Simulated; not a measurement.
# Ni4S4B4, PBE: a self-consistent calculation at fixed positions

Program: an electronic-structure code (development build), plane waves with its own PAW datasets. The cell is a known structure type with other elements put in, then strained and with its atoms displaced. It was generated, and needn't be a real material.

## Input

Lengths are in Å, energies in eV and positions fractional. Keys for the starting density, mixing and convergence are left out.

```yaml
crystal:
  lattice:
    - [5.125573, -0.030753, -0.003015]
    - [-0.030753, 5.127699, 0.023665]
    - [-0.003015, 0.023665, 5.078598]
  atoms:
    - { symbol: Ni, position: [0.978424, 0.977713, 0.978773] }
    - { symbol: Ni, position: [0.513964, 0.024506, 0.482633] }
    - { symbol: Ni, position: [0.483352, 0.528922, 0.01114] }
    - { symbol: Ni, position: [0.018672, 0.477254, 0.532872] }
    - { symbol: S, position: [0.395635, 0.395623, 0.392485] }
    - { symbol: S, position: [0.097219, 0.610856, 0.895778] }
    - { symbol: S, position: [0.895156, 0.111271, 0.619605] }
    - { symbol: S, position: [0.61493, 0.894256, 0.121956] }
    - { symbol: B, position: [0.624414, 0.619095, 0.625464] }
    - { symbol: B, position: [0.867003, 0.372438, 0.1195] }
    - { symbol: B, position: [0.1275, 0.87368, 0.377875] }
    - { symbol: B, position: [0.376851, 0.126716, 0.864983] }
kpoints:
  mp_grid: { grid: [4, 4, 4], shift: [0.0, 0.0, 0.5] }
magnetization:
  spin_polarized: false
scf:
  occupations: { method: fermi_dirac }
  lower_state_search: "off"
hamiltonian:
  pseudopotentials: { kind: paw }
  xc: pbe
basis:
  ecutwfc: 420
```

## Result

- Free energy: -27584.4960 eV per cell, -2298.7080 eV per atom (its zero depends on the PAW datasets)
- Energy extrapolated to zero smearing: -27584.3893 eV per cell
- Valence electrons: 108
- k-points at the start of the run: 32
- Spin: not polarised

Electrons near each atom are the smooth valence density's integral over a sphere (radii in Å: Ni 1.38, S 1.32, B 1.15). The spheres may overlap, only waves up to 11 Å⁻¹ are summed, and the values aren't ionic charges.

| Atom | Electrons |
|---|---|
| Ni 1 | 18.86 |
| Ni 2 | 18.73 |
| Ni 3 | 18.64 |
| Ni 4 | 18.75 |
| S 5 | 5.92 |
| S 6 | 6.03 |
| S 7 | 6.03 |
| S 8 | 5.99 |
| B 9 | 2.57 |
| B 10 | 2.52 |
| B 11 | 2.48 |
| B 12 | 2.47 |

Long-wave Fourier components of the smooth valence density, as its integral over the cell times exp(-iG·r), in electrons:

| h k l | d, Å | Re | Im |
|---|---|---|---|
| 0 1 0 | 5.127 | -0.01 | 0.33 |
| 1 0 0 | 5.125 | 0.04 | 0.50 |
| 0 0 1 | 5.078 | 0.20 | 2.65 |
| 1 -1 0 | 3.647 | 0.01 | 9.69 |
| 0 1 1 | 3.625 | 0.29 | 10.3 |
| 1 0 -1 | 3.609 | 0.44 | -9.84 |
| 1 0 1 | 3.606 | 0.82 | 12.2 |
| 1 1 0 | 3.603 | 0.00 | 9.12 |
| 0 1 -1 | 3.591 | -0.69 | 13.5 |
| 1 -1 -1 | 2.973 | 46.3 | 2.11 |
| 1 -1 1 | 2.952 | 45.6 | 0.16 |
| 1 1 1 | 2.947 | 46.2 | 0.21 |
| 1 1 -1 | 2.931 | 45.9 | -0.34 |
| 0 2 0 | 2.564 | 49.2 | -1.34 |

This state isn't known to be the ground state.
